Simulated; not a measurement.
# Mn4Ge2O8Cl, r2SCAN: a self-consistent calculation at fixed positions

Program: an electronic-structure code (development build), plane waves with its own PAW datasets. The cell is a crystal's, with a point defect. It was generated, and needn't be a real material.

## Input

Lengths are in Å, energies in eV and positions fractional. Keys for the starting density, mixing and convergence are left out.

```yaml
crystal:
  lattice:
    - [5.573926, 0.043791, 0.029499]
    - [0.077179, 9.795455, 0.10358]
    - [0.01656, 0.032993, 3.163905]
  atoms:
    - { symbol: Mn, position: [0.057366, 0.326044, 0.513294] }
    - { symbol: Mn, position: [0.94039, 0.672524, 0.485668] }
    - { symbol: Mn, position: [0.567452, 0.177802, 0.511844] }
    - { symbol: Mn, position: [0.437373, 0.828421, 0.504055] }
    - { symbol: Ge, position: [0.997274, 0.998761, 0.998385] }
    - { symbol: Ge, position: [0.498177, 0.504665, 0.002338] }
    - { symbol: O, position: [0.220314, 0.047305, 0.489906] }
    - { symbol: O, position: [0.771927, 0.954588, 0.486499] }
    - { symbol: O, position: [0.734379, 0.458074, 0.489919] }
    - { symbol: O, position: [0.260706, 0.542507, 0.48883] }
    - { symbol: O, position: [0.379666, 0.313269, 0.010087] }
    - { symbol: O, position: [0.623063, 0.685814, 0.981255] }
    - { symbol: O, position: [0.873915, 0.185718, 0.993613] }
    - { symbol: O, position: [0.12484, 0.816438, 0.9966] }
    - { symbol: Cl, position: [0.755463, 0.346229, 0.052167] }
kpoints:
  mp_grid: { grid: [3, 2, 6], shift: [0.0, 0.0, 0.5] }
magnetization:
  spin_polarized: false
scf:
  occupations: { method: fermi_dirac, width: 0.0205 }
  lower_state_search: "off"
hamiltonian:
  pseudopotentials: { kind: paw }
  xc: r2scan
basis:
  ecutwfc: 500
```

## Result

- Free energy: -29829.9115 eV per cell, -1988.6608 eV per atom (its zero depends on the PAW datasets)
- Energy extrapolated to zero smearing: -29829.8965 eV per cell
- Valence electrons: 143
- k-points at the start of the run: 18
- Spin: not polarised

Electrons near each atom are the smooth valence density's integral over a sphere (radii in Å: Mn 1.40, Ge 1.40, O 0.95, Cl 1.28). The spheres may overlap, only waves up to 11 Å⁻¹ are summed, and the values aren't ionic charges.

| Atom | Electrons |
|---|---|
| Mn 1 | 14.29 |
| Mn 2 | 13.88 |
| Mn 3 | 14.08 |
| Mn 4 | 13.84 |
| Ge 5 | 13.45 |
| Ge 6 | 13.73 |
| O 7 | 5.61 |
| O 8 | 5.62 |
| O 9 | 5.82 |
| O 10 | 5.61 |
| O 11 | 5.65 |
| O 12 | 5.62 |
| O 13 | 5.83 |
| O 14 | 5.62 |
| Cl 15 | 7.43 |

Long-wave Fourier components of the smooth valence density, as its integral over the cell times exp(-iG·r), in electrons:

| h k l | d, Å | Re | Im |
|---|---|---|---|
| 0 1 0 | 9.793 | -3.87 | -5.24 |
| 1 0 0 | 5.573 | 1.30 | 6.23 |
| 0 2 0 | 4.896 | -4.46 | 4.82 |
| 1 1 0 | 4.877 | 15.2 | -3.10 |
| 1 -1 0 | 4.812 | 5.06 | -2.34 |
| 1 2 0 | 3.707 | 10.7 | -1.78 |
| 1 -2 0 | 3.650 | -8.83 | -2.15 |
| 0 3 0 | 3.264 | 3.31 | 1.93 |
| 0 0 1 | 3.163 | -19.5 | -0.97 |
| 0 1 1 | 3.029 | -1.14 | -0.75 |
| 0 1 -1 | 2.992 | -2.10 | -3.30 |
| 1 3 0 | 2.836 | 45.1 | 1.94 |
| 1 -3 0 | 2.798 | 44.5 | 4.90 |
| 2 0 0 | 2.787 | 27.5 | -0.25 |

This state isn't known to be the ground state.
